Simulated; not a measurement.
# SnCl6Tl2, a composed functional: a self-consistent calculation at fixed positions

Program: an electronic-structure code (development build), plane waves with its own PAW datasets. The cell is a crystal's, with a point defect. It was generated, and needn't be a real material.

## Input

Lengths are in Å, energies in eV and positions fractional. Keys for the starting density, mixing and convergence are left out.

```yaml
crystal:
  lattice:
    - [-0.08914, 4.844164, 4.816095]
    - [4.904815, -0.085653, 4.812608]
    - [4.880782, 4.816644, -0.06162]
  atoms:
    - { symbol: Sn, position: [0.990241, 0.993353, 0.018356] }
    - { symbol: Cl, position: [0.251276, 0.263763, 0.227221] }
    - { symbol: Tl, position: [0.761727, 0.734992, 0.733583] }
    - { symbol: Cl, position: [0.755778, 0.270327, 0.1899] }
    - { symbol: Cl, position: [0.255533, 0.73923, 0.238407] }
    - { symbol: Cl, position: [0.193729, 0.775451, 0.79616] }
    - { symbol: Cl, position: [0.76349, 0.19964, 0.758135] }
    - { symbol: Cl, position: [0.244082, 0.270494, 0.733268] }
    - { symbol: Tl, position: [0.741404, 0.781157, 0.238193] }
kpoints:
  mp_grid: { grid: [3, 3, 3], shift: [0.0, 0.5, 0.0] }
magnetization:
  spin_polarized: false
scf:
  occupations: { method: gaussian, width: 0.1408 }
  lower_state_search: "off"
hamiltonian:
  pseudopotentials: { kind: paw }
  xc: { exchange: { pbe: 0.35, slater: 0.65 }, correlation: lyp }
total_charge: -1
basis:
  ecutwfc: 420
```

## Result

- Free energy: -34507.5380 eV per cell, -3834.1709 eV per atom (its zero depends on the PAW datasets)
- Energy extrapolated to zero smearing: -34507.5294 eV per cell
- Valence electrons: 83
- k-points at the start of the run: 14
- Spin: not polarised

Electrons near each atom are the smooth valence density's integral over a sphere (radii in Å: Sn 1.40, Cl 1.28, Tl 1.40). The spheres may overlap, only waves up to 11 Å⁻¹ are summed, and the values aren't ionic charges.

| Atom | Electrons |
|---|---|
| Sn 1 | 13.10 |
| Cl 2 | 6.14 |
| Tl 3 | 11.13 |
| Cl 4 | 6.28 |
| Cl 5 | 6.22 |
| Cl 6 | 6.35 |
| Cl 7 | 6.24 |
| Cl 8 | 6.17 |
| Tl 9 | 11.49 |

Long-wave Fourier components of the smooth valence density, as its integral over the cell times exp(-iG·r), in electrons:

| h k l | d, Å | Re | Im |
|---|---|---|---|
| 1 0 0 | 5.685 | 14.4 | 10.1 |
| 0 1 0 | 5.681 | 13.0 | 9.58 |
| 0 0 1 | 5.645 | 15.9 | -1.33 |
| 1 1 1 | 5.550 | 14.6 | 0.18 |
| 0 1 1 | 4.936 | 11.4 | -1.18 |
| 1 0 1 | 4.872 | 10.2 | 3.07 |
| 1 1 0 | 4.845 | 1.52 | 4.95 |
| 1 -1 0 | 3.508 | 17.2 | 1.46 |
| 1 0 -1 | 3.481 | 9.93 | -1.32 |
| 0 1 -1 | 3.456 | 8.85 | 0.57 |
| 1 2 1 | 3.434 | 8.70 | 7.78 |
| 1 1 2 | 3.428 | 17.0 | -0.04 |
| 2 1 1 | 3.414 | 8.75 | 2.07 |
| 1 -1 -1 | 2.995 | 2.46 | 0.19 |

This state isn't known to be the ground state.
